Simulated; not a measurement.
# LiSnCa3, a composed functional: a self-consistent calculation at fixed positions

Program: an electronic-structure code (development build), plane waves with its own PAW datasets. The cell is a known structure type with other elements put in, at an estimated volume. It was generated, and needn't be a real material.

## Input

Lengths are in Å, energies in eV and positions fractional. Keys for the starting density, mixing and convergence are left out.

```yaml
crystal:
  lattice:
    - [4.984525, 0.0, 0.0]
    - [0.0, 4.984525, 0.0]
    - [0.0, 0.0, 4.984525]
  atoms:
    - { symbol: Li, position: [0.5, 0.5, 0.5] }
    - { symbol: Sn, position: [0.0, 0.0, 0.0] }
    - { symbol: Ca, position: [0.0, 0.5, 0.5] }
    - { symbol: Ca, position: [0.5, 0.0, 0.5] }
    - { symbol: Ca, position: [0.5, 0.5, 0.0] }
kpoints:
  mp_grid: { grid: [4, 4, 4], shift: [0.0, 0.0, 0.0] }
magnetization:
  spin_polarized: false
scf:
  occupations: { method: fermi_dirac }
  lower_state_search: "off"
hamiltonian:
  pseudopotentials: { kind: paw }
  xc: { exchange: r2scan, correlation: pbe }
basis:
  ecutwfc: 500
```

## Result

- Free energy: -11706.4078 eV per cell, -2341.2816 eV per atom (its zero depends on the PAW datasets)
- Energy extrapolated to zero smearing: -11706.3706 eV per cell
- Valence electrons: 47
- k-points at the start of the run: 10
- Spin: not polarised

Electrons near each atom are the smooth valence density's integral over a sphere (radii in Å: Li 1.40, Sn 1.40, Ca 1.40). The spheres may overlap, only waves up to 11 Å⁻¹ are summed, and the values aren't ionic charges.

| Atom | Electrons |
|---|---|
| Li 1 | 3.30 |
| Sn 2 | 12.22 |
| Ca 3 | 8.53 |
| Ca 4 | 8.53 |
| Ca 5 | 8.53 |

Long-wave Fourier components of the smooth valence density, as its integral over the cell times exp(-iG·r), in electrons:

| h k l | d, Å | Re | Im |
|---|---|---|---|
| 0 0 1 | 4.984 | 1.22 | 0.00 |
| 0 1 0 | 4.984 | 1.22 | 0.00 |
| 1 0 0 | 4.984 | 1.22 | 0.00 |
| 0 1 1 | 3.525 | 5.11 | 0.00 |
| 0 1 -1 | 3.525 | 5.11 | 0.00 |
| 1 0 1 | 3.525 | 5.11 | 0.00 |
| 1 0 -1 | 3.525 | 5.11 | 0.00 |
| 1 1 0 | 3.525 | 5.11 | 0.00 |
| 1 -1 0 | 3.525 | 5.11 | 0.00 |
| 1 1 1 | 2.878 | 22.2 | 0.00 |
| 1 1 -1 | 2.878 | 22.2 | 0.00 |
| 1 -1 1 | 2.878 | 22.2 | 0.00 |
| 1 -1 -1 | 2.878 | 22.2 | 0.00 |
| 0 0 2 | 2.492 | 22.4 | 0.00 |

This state isn't known to be the ground state.
